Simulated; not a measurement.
# Au12Y6, PBE: a self-consistent calculation at fixed positions

Program: an electronic-structure code (development build), plane waves with its own PAW datasets. The cell is a slab in vacuum. It was generated, and needn't be a real material.

## Input

Lengths are in Å, energies in eV and positions fractional. Keys for the starting density, mixing and convergence are left out.

```yaml
crystal:
  lattice:
    - [5.863011, 0.0, 0.0]
    - [-2.924678, 5.056421, 0.0]
    - [0.0, 0.0, 22.436988]
  atoms:
    - { symbol: Au, position: [0.836426, 0.664102, 0.135546] }
    - { symbol: Au, position: [0.144112, 0.358889, 0.339647] }
    - { symbol: Au, position: [0.508472, 0.042176, 0.542177] }
    - { symbol: Au, position: [0.636266, 0.332563, 0.011146] }
    - { symbol: Au, position: [0.002404, 0.053679, 0.226394] }
    - { symbol: Au, position: [0.333953, 0.703132, 0.437845] }
    - { symbol: Au, position: [0.827072, 0.194344, 0.121509] }
    - { symbol: Au, position: [0.144716, 0.833617, 0.332177] }
    - { symbol: Au, position: [0.464017, 0.491222, 0.5403] }
    - { symbol: Au, position: [0.348132, 0.227689, 0.121923] }
    - { symbol: Au, position: [0.646056, 0.854501, 0.319414] }
    - { symbol: Au, position: [0.000929, 0.533615, 0.538697] }
    - { symbol: "Y", position: [0.310156, 0.670602, 0.195973] }
    - { symbol: "Y", position: [0.648102, 0.378008, 0.416949] }
    - { symbol: "Y", position: [0.977405, 0.04347, 0.627445] }
    - { symbol: "Y", position: [0.342436, 0.721588, 0.034284] }
    - { symbol: "Y", position: [0.625992, 0.328328, 0.250301] }
    - { symbol: "Y", position: [0.97405, 0.033729, 0.464776] }
kpoints:
  mp_grid: { grid: [4, 4, 1], shift: [0.5, 0.5, 0.0] }
magnetization:
  spin_polarized: false
scf:
  occupations: { method: fermi_dirac }
  lower_state_search: "off"
hamiltonian:
  pseudopotentials: { kind: paw }
  xc: pbe
basis:
  ecutwfc: 420
```

## Result

- Free energy: -180888.2879 eV per cell, -10049.3493 eV per atom (its zero depends on the PAW datasets)
- Energy extrapolated to zero smearing: -180888.0236 eV per cell
- Valence electrons: 294
- k-points at the start of the run: 8
- Spin: not polarised

Electrons near each atom are the smooth valence density's integral over a sphere (radii in Å: Au 1.40, Y 1.40). The spheres may overlap, only waves up to 11 Å⁻¹ are summed, and the values aren't ionic charges.

| Atom | Electrons |
|---|---|
| Au 1 | 17.81 |
| Au 2 | 17.78 |
| Au 3 | 17.75 |
| Au 4 | 17.70 |
| Au 5 | 17.81 |
| Au 6 | 17.80 |
| Au 7 | 17.77 |
| Au 8 | 17.76 |
| Au 9 | 17.76 |
| Au 10 | 17.78 |
| Au 11 | 17.78 |
| Au 12 | 17.75 |
| Y 13 | 8.72 |
| Y 14 | 8.70 |
| Y 15 | 8.62 |
| Y 16 | 8.58 |
| Y 17 | 8.71 |
| Y 18 | 8.70 |

Long-wave Fourier components of the smooth valence density, as its integral over the cell times exp(-iG·r), in electrons:

| h k l | d, Å | Re | Im |
|---|---|---|---|
| 0 0 1 | 22.437 | -51.6 | -126 |
| 0 0 2 | 11.219 | 37.0 | -37.8 |
| 0 0 3 | 7.479 | -22.4 | -0.84 |
| 0 0 4 | 5.609 | -5.77 | -46.7 |
| 1 0 0 | 5.075 | -3.72 | -1.94 |
| 1 -1 0 | 5.069 | -6.04 | 2.79 |
| 0 1 0 | 5.056 | -5.82 | -10.4 |
| 1 0 1 | 4.950 | -4.77 | 14.5 |
| 1 0 -1 | 4.950 | 1.39 | 41.7 |
| 1 -1 1 | 4.945 | 15.6 | -37.8 |
| 1 -1 -1 | 4.945 | 0.81 | -18.4 |
| 0 1 1 | 4.933 | 3.08 | -36.2 |
| 0 1 -1 | 4.933 | -0.50 | -19.4 |
| 1 0 2 | 4.624 | -15.0 | -1.32 |

This state isn't known to be the ground state.
